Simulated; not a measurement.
# V5Pd4Si6, a composed functional: a self-consistent calculation at fixed positions

Program: an electronic-structure code (development build), plane waves with its own PAW datasets. The cell is a known structure type with other elements put in, at an estimated volume. It was generated, and needn't be a real material.

## Input

Lengths are in Å, energies in eV and positions fractional. Keys for the starting density, mixing and convergence are left out.

```yaml
crystal:
  lattice:
    - [-1.893599, 4.504506, 6.265967]
    - [3.787199, 0.0, 0.0]
    - [1.893599, 4.504506, -6.265967]
  atoms:
    - { symbol: V, position: [0.0, 0.0, 0.0] }
    - { symbol: V, position: [0.27248, 0.27248, 0.72752] }
    - { symbol: V, position: [0.72752, 0.72752, 0.27248] }
    - { symbol: V, position: [0.6719, 0.5, 0.6719] }
    - { symbol: V, position: [0.3281, 0.5, 0.3281] }
    - { symbol: Pd, position: [0.43572, 0.16844, 0.09884] }
    - { symbol: Pd, position: [0.90116, 0.16844, 0.56428] }
    - { symbol: Pd, position: [0.56428, 0.83156, 0.90116] }
    - { symbol: Pd, position: [0.09884, 0.83156, 0.43572] }
    - { symbol: Si, position: [0.72997, 0.35364, 0.02269] }
    - { symbol: Si, position: [0.97731, 0.35364, 0.27003] }
    - { symbol: Si, position: [0.27003, 0.64636, 0.97731] }
    - { symbol: Si, position: [0.02269, 0.64636, 0.72997] }
    - { symbol: Si, position: [0.41114, 0.91114, 0.58886] }
    - { symbol: Si, position: [0.58886, 0.08886, 0.41114] }
kpoints:
  mp_grid: { grid: [3, 5, 3], shift: [0.5, 0.0, 0.5] }
magnetization:
  spin_polarized: false
scf:
  occupations: { method: fermi_dirac, width: 0.0385 }
  lower_state_search: "off"
hamiltonian:
  pseudopotentials: { kind: paw }
  xc: { exchange: r2scan, correlation: pbe }
basis:
  ecutwfc: 500
```

## Result

- Free energy: -46363.0650 eV per cell, -3090.8710 eV per atom (its zero depends on the PAW datasets)
- Energy extrapolated to zero smearing: -46363.0273 eV per cell
- Valence electrons: 161
- k-points at the start of the run: 16
- Spin: not polarised

Electrons near each atom are the smooth valence density's integral over a sphere (radii in Å: V 1.40, Pd 1.40, Si 1.40). The spheres may overlap, only waves up to 11 Å⁻¹ are summed, and the values aren't ionic charges.

| Atom | Electrons |
|---|---|
| V 1 | 11.73 |
| V 2 | 12.16 |
| V 3 | 12.16 |
| V 4 | 12.06 |
| V 5 | 12.06 |
| Pd 6 | 17.85 |
| Pd 7 | 17.85 |
| Pd 8 | 17.85 |
| Pd 9 | 17.85 |
| Si 10 | 4.03 |
| Si 11 | 4.03 |
| Si 12 | 4.03 |
| Si 13 | 4.03 |
| Si 14 | 4.09 |
| Si 15 | 4.09 |

Long-wave Fourier components of the smooth valence density, as its integral over the cell times exp(-iG·r), in electrons:

| h k l | d, Å | Re | Im |
|---|---|---|---|
| 1 0 0 | 7.315 | -6.14 | 0.00 |
| 0 0 1 | 7.315 | -6.14 | 0.00 |
| 1 0 -1 | 6.266 | -21.6 | 0.00 |
| 1 0 1 | 4.505 | -32.9 | 0.00 |
| 2 0 -1 | 3.790 | 9.85 | 0.00 |
| 1 0 -2 | 3.790 | 9.85 | 0.00 |
| 2 0 0 | 3.658 | 9.20 | 0.00 |
| 0 0 2 | 3.658 | 9.20 | 0.00 |
| 0 1 0 | 3.625 | 12.6 | 0.00 |
| 1 -1 -1 | 3.625 | 12.6 | 0.00 |
| 0 1 1 | 3.491 | 23.0 | 0.00 |
| 1 -1 0 | 3.491 | 23.0 | 0.00 |
| 2 0 -2 | 3.133 | 12.1 | 0.00 |
| 0 1 -1 | 3.050 | 2.64 | 0.00 |

This state isn't known to be the ground state.
